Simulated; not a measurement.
# F6TlCs3, PBE with spin-orbit coupling: a self-consistent calculation at fixed positions

Program: an electronic-structure code (development build), plane waves with its own PAW datasets. The cell is strained, with displaced atoms. It was generated, and needn't be a real material.

## Input

Lengths are in Å, energies in eV and positions fractional. Keys for the starting density, mixing and convergence are left out.

```yaml
crystal:
  lattice:
    - [0.046696, 7.023186, -0.166214]
    - [6.708573, 0.046696, -0.01572]
    - [3.388793, 3.652931, -4.959159]
  atoms:
    - { symbol: F, position: [0.003396, 0.328284, 0.029248] }
    - { symbol: F, position: [0.293648, 0.985794, 0.044223] }
    - { symbol: F, position: [0.018767, 0.721706, 0.977168] }
    - { symbol: F, position: [0.741577, 0.963778, 0.996611] }
    - { symbol: Tl, position: [0.996361, 0.029939, 0.009138] }
    - { symbol: F, position: [0.219008, 0.193112, 0.548028] }
    - { symbol: F, position: [0.806238, 0.785174, 0.4067] }
    - { symbol: Cs, position: [0.529168, 0.521034, 0.976613] }
    - { symbol: Cs, position: [0.730803, 0.283394, 0.479901] }
    - { symbol: Cs, position: [0.231073, 0.729759, 0.529122] }
kpoints:
  mp_grid: { grid: [3, 3, 4], shift: [0.5, 0.5, 0.5] }
magnetization:
  noncollinear: true
  spin_orbit: true
scf:
  occupations: { method: fermi_dirac }
hamiltonian:
  pseudopotentials: { kind: paw_fr }
  xc: pbe
basis:
  ecutwfc: 420
```

## Result

- Free energy: -33360.0823 eV per cell, -3336.0082 eV per atom (its zero depends on the PAW datasets)
- Energy extrapolated to zero smearing: -33360.0823 eV per cell
- Valence electrons: 82
- k-points at the start of the run: 18
- Spin: spinor wavefunctions, with every site's spin moment under 0.01 μB

Electrons near each atom are the smooth valence density's integral over a sphere (radii in Å: F 0.96, Tl 1.40, Cs 1.40). The spheres may overlap, only waves up to 11 Å⁻¹ are summed, and the values aren't ionic charges.

| Atom | Electrons |
|---|---|
| F 1 | 6.73 |
| F 2 | 6.67 |
| F 3 | 6.71 |
| F 4 | 6.76 |
| Tl 5 | 11.73 |
| F 6 | 6.66 |
| F 7 | 6.75 |
| Cs 8 | 6.69 |
| Cs 9 | 6.73 |
| Cs 10 | 6.73 |

Long-wave Fourier components of the smooth valence density, as its integral over the cell times exp(-iG·r), in electrons:

| h k l | d, Å | Re | Im |
|---|---|---|---|
| 1 0 1 | 5.824 | 17.6 | -0.01 |
| 1 0 0 | 5.566 | 18.9 | 0.26 |
| 0 1 1 | 5.533 | 12.8 | -0.53 |
| 0 1 0 | 5.512 | 14.5 | 2.07 |
| 1 1 1 | 4.882 | 6.09 | -0.17 |
| 0 0 1 | 4.864 | 18.1 | -2.96 |
| 1 -1 0 | 4.816 | 10.9 | -2.18 |
| 1 1 2 | 3.510 | -4.09 | -2.06 |
| 2 0 1 | 3.508 | 33.2 | 2.23 |
| 1 -1 1 | 3.475 | 3.03 | 3.49 |
| 1 1 0 | 3.385 | 2.57 | -1.12 |
| 1 -1 -1 | 3.373 | 2.64 | 4.94 |
| 0 2 1 | 3.354 | 32.6 | 3.38 |
| 2 1 2 | 3.016 | -10.3 | 3.48 |

This state isn't known to be the ground state.
